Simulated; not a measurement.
# Mo4, BLYP: a self-consistent calculation at fixed positions

Program: an electronic-structure code (development build), plane waves with its own PAW datasets. The cell is strained, with displaced atoms. It was generated, and needn't be a real material.

## Input

Lengths are in Å, energies in eV and positions fractional. Keys for the starting density, mixing and convergence are left out.

```yaml
crystal:
  lattice:
    - [0.043296, 3.272786, 3.251843]
    - [4.800298, -1.545642, 1.600115]
    - [1.620472, 1.619497, -1.587378]
  atoms:
    - { symbol: Mo, position: [0.028596, 0.00025, 0.034701] }
    - { symbol: Mo, position: [0.990619, 0.510628, 0.449569] }
    - { symbol: Mo, position: [0.500393, 0.282013, 0.28783] }
    - { symbol: Mo, position: [0.523582, 0.722517, 0.752332] }
kpoints:
  mp_grid: { grid: [4, 4, 7], shift: [0.5, 0.5, 0.0] }
magnetization:
  spin_polarized: false
scf:
  occupations: { method: fermi_dirac, width: 0.0451 }
  lower_state_search: "off"
hamiltonian:
  pseudopotentials: { kind: paw }
  xc: blyp
basis:
  ecutwfc: 420
```

## Result

- Free energy: -19875.5042 eV per cell, -4968.8760 eV per atom (its zero depends on the PAW datasets)
- Energy extrapolated to zero smearing: -19875.4904 eV per cell
- Valence electrons: 56
- k-points at the start of the run: 56
- Spin: not polarised

Electrons near each atom are the smooth valence density's integral over a sphere (radii in Å: Mo 1.40). The spheres may overlap, only waves up to 11 Å⁻¹ are summed, and the values aren't ionic charges.

| Atom | Electrons |
|---|---|
| Mo 1 | 12.66 |
| Mo 2 | 12.87 |
| Mo 3 | 12.83 |
| Mo 4 | 12.82 |

Long-wave Fourier components of the smooth valence density, as its integral over the cell times exp(-iG·r), in electrons:

| h k l | d, Å | Re | Im |
|---|---|---|---|
| 0 1 0 | 5.199 | -4.19 | 0.81 |
| 1 0 0 | 4.613 | -0.08 | 0.33 |
| 1 1 0 | 3.470 | 1.89 | -1.71 |
| 1 -1 0 | 3.431 | 4.48 | -2.97 |
| 0 0 1 | 2.739 | -1.34 | -3.52 |
| 0 1 1 | 2.632 | 0.34 | 1.99 |
| 0 2 0 | 2.599 | 0.87 | -0.54 |
| 1 0 1 | 2.369 | 0.32 | -4.43 |
| 1 0 -1 | 2.341 | 2.18 | 1.75 |
| 2 0 0 | 2.307 | 21.4 | -2.92 |
| 1 1 1 | 2.305 | 20.8 | -2.76 |
| 1 2 0 | 2.276 | 20.9 | -2.44 |
| 1 -1 -1 | 2.268 | 20.6 | -0.16 |
| 0 1 -1 | 2.257 | 20.7 | 0.33 |

This state isn't known to be the ground state.
